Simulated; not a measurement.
# Sr2As4Cu7Pd, a composed functional: a self-consistent calculation at fixed positions

Program: an electronic-structure code (development build), plane waves with its own PAW datasets. The cell is a crystal's, with a point defect. It was generated, and needn't be a real material.

## Input

Lengths are in Å, energies in eV and positions fractional. Keys for the starting density, mixing and convergence are left out.

```yaml
crystal:
  lattice:
    - [6.325516, 3.656166, -0.000868]
    - [-2.107076, 3.653691, 0.001178]
    - [-0.002617, -2.434775, 7.843618]
  atoms:
    - { symbol: Sr, position: [0.007278, 0.983675, 0.005237] }
    - { symbol: Sr, position: [0.501659, 0.497918, 0.996459] }
    - { symbol: As, position: [0.123634, 0.368726, 0.745652] }
    - { symbol: As, position: [0.626745, 0.887117, 0.743004] }
    - { symbol: As, position: [0.37884, 0.127263, 0.258217] }
    - { symbol: As, position: [0.883407, 0.63158, 0.261066] }
    - { symbol: Cu, position: [0.070508, 0.210549, 0.437466] }
    - { symbol: Cu, position: [0.571837, 0.700583, 0.431459] }
    - { symbol: Pd, position: [0.437231, 0.269709, 0.563596] }
    - { symbol: Cu, position: [0.931044, 0.785692, 0.56661] }
    - { symbol: Cu, position: [0.21469, 0.656817, 0.31789] }
    - { symbol: Cu, position: [0.707251, 0.166416, 0.31242] }
    - { symbol: Cu, position: [0.269444, 0.842653, 0.686644] }
    - { symbol: Cu, position: [0.77792, 0.352408, 0.683986] }
kpoints:
  mp_grid: { grid: [3, 5, 3], shift: [0.0, 0.0, 0.5] }
magnetization:
  spin_polarized: false
scf:
  occupations: { method: fermi_dirac, width: 0.0582 }
  lower_state_search: "off"
hamiltonian:
  pseudopotentials: { kind: paw }
  xc:
    exchange: { pbe: { weight: 1.0, kappa: 0.876, mu: 0.2608 } }
    correlation: pbesol
basis:
  ecutwfc: 420
```

## Result

- Free energy: -80245.8933 eV per cell, -5731.8495 eV per atom (its zero depends on the PAW datasets)
- Energy extrapolated to zero smearing: -80245.8696 eV per cell
- Valence electrons: 231
- k-points at the start of the run: 23
- Spin: not polarised

Electrons near each atom are the smooth valence density's integral over a sphere (radii in Å: Sr 1.40, As 1.40, Cu 1.40, Pd 1.40). The spheres may overlap, only waves up to 11 Å⁻¹ are summed, and the values aren't ionic charges.

| Atom | Electrons |
|---|---|
| Sr 1 | 8.07 |
| Sr 2 | 8.09 |
| As 3 | 14.30 |
| As 4 | 14.27 |
| As 5 | 14.34 |
| As 6 | 14.27 |
| Cu 7 | 18.68 |
| Cu 8 | 18.71 |
| Pd 9 | 17.56 |
| Cu 10 | 18.69 |
| Cu 11 | 18.69 |
| Cu 12 | 18.68 |
| Cu 13 | 18.67 |
| Cu 14 | 18.71 |

Long-wave Fourier components of the smooth valence density, as its integral over the cell times exp(-iG·r), in electrons:

| h k l | d, Å | Re | Im |
|---|---|---|---|
| 0 0 1 | 7.844 | -79.6 | -0.64 |
| 1 0 0 | 7.219 | 1.67 | 0.58 |
| 1 0 -1 | 5.772 | -1.09 | -3.71 |
| 1 0 1 | 4.947 | -2.27 | 1.14 |
| 0 1 0 | 4.074 | 0.41 | 1.46 |
| 0 1 -1 | 4.072 | 0.76 | -2.76 |
| 0 0 2 | 3.922 | -36.4 | 2.87 |
| 1 0 -2 | 3.692 | -0.34 | 3.81 |
| 1 1 -1 | 3.611 | -11.2 | 2.28 |
| 2 0 0 | 3.610 | -5.58 | -9.43 |
| 1 -1 0 | 3.608 | -10.4 | -5.97 |
| 1 1 0 | 3.490 | -1.09 | 0.24 |
| 2 0 -1 | 3.489 | -6.29 | 7.97 |
| 1 -1 1 | 3.487 | -4.01 | 1.19 |

This state isn't known to be the ground state.
